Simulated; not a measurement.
# Ti2O2Cl2, a composed functional: a self-consistent calculation at fixed positions

Program: an electronic-structure code (development build), plane waves with its own PAW datasets. The cell is a slab in vacuum. It was generated, and needn't be a real material.

## Input

Lengths are in Å, energies in eV and positions fractional. Keys for the starting density, mixing and convergence are left out.

```yaml
crystal:
  lattice:
    - [8.961304, 0.0, 0.0]
    - [0.04142, -3.744772, 0.0]
    - [0.0, 0.0, 19.47098211]
  atoms:
    - { symbol: Ti, position: [0.085614, 0.244967, 0.44736867] }
    - { symbol: Ti, position: [0.820936, 0.737176, 0.48979907] }
    - { symbol: O, position: [0.867182, 0.251838, 0.50156863] }
    - { symbol: O, position: [0.044267, 0.74001, 0.43654706] }
    - { symbol: Cl, position: [0.20203, 0.249307, 0.56345294] }
    - { symbol: Cl, position: [0.5667, 0.74138, 0.53638883] }
kpoints:
  mp_grid: { grid: [2, 5, 1], shift: [0.5, 0.5, 0.0] }
magnetization:
  spin_polarized: false
scf:
  occupations: { method: fermi_dirac }
  lower_state_search: "off"
hamiltonian:
  pseudopotentials: { kind: paw }
  xc: { exchange: { b88: 0.63, rpbe: 0.37 }, correlation: pbe }
efield:
  axis: 3
  dipole_correction: true
basis:
  ecutwfc: 420
```

## Result

- Free energy: -8318.8714 eV per cell, -1386.4786 eV per atom (its zero depends on the PAW datasets)
- Energy extrapolated to zero smearing: -8318.7323 eV per cell
- Valence electrons: 50
- k-points at the start of the run: 5
- Spin: not polarised

Electrons near each atom are the smooth valence density's integral over a sphere (radii in Å: Ti 1.40, O 0.95, Cl 1.28). The spheres may overlap, only waves up to 11 Å⁻¹ are summed, and the values aren't ionic charges.

| Atom | Electrons |
|---|---|
| Ti 1 | 11.12 |
| Ti 2 | 11.06 |
| O 3 | 5.69 |
| O 4 | 5.71 |
| Cl 5 | 6.11 |
| Cl 6 | 6.13 |

Long-wave Fourier components of the smooth valence density, as its integral over the cell times exp(-iG·r), in electrons:

| h k l | d, Å | Re | Im |
|---|---|---|---|
| 0 0 1 | 19.471 | -47.5 | -2.43 |
| 0 0 2 | 9.736 | 40.5 | 4.57 |
| 1 0 0 | 8.961 | 19.7 | 3.50 |
| 1 0 1 | 8.140 | -18.5 | -10.3 |
| 1 0 -1 | 8.140 | -18.6 | 1.78 |
| 1 0 2 | 6.593 | 15.4 | 17.4 |
| 1 0 -2 | 6.593 | 15.3 | -4.73 |
| 0 0 3 | 6.490 | -30.7 | -6.15 |
| 1 0 3 | 5.256 | -11.3 | -23.5 |
| 1 0 -3 | 5.256 | -10.6 | 5.23 |
| 0 0 4 | 4.868 | 20.2 | 7.01 |
| 2 0 0 | 4.480 | 2.03 | -5.40 |
| 2 0 1 | 4.366 | -2.89 | 0.61 |
| 2 0 -1 | 4.366 | -0.44 | 8.04 |

This state isn't known to be the ground state.
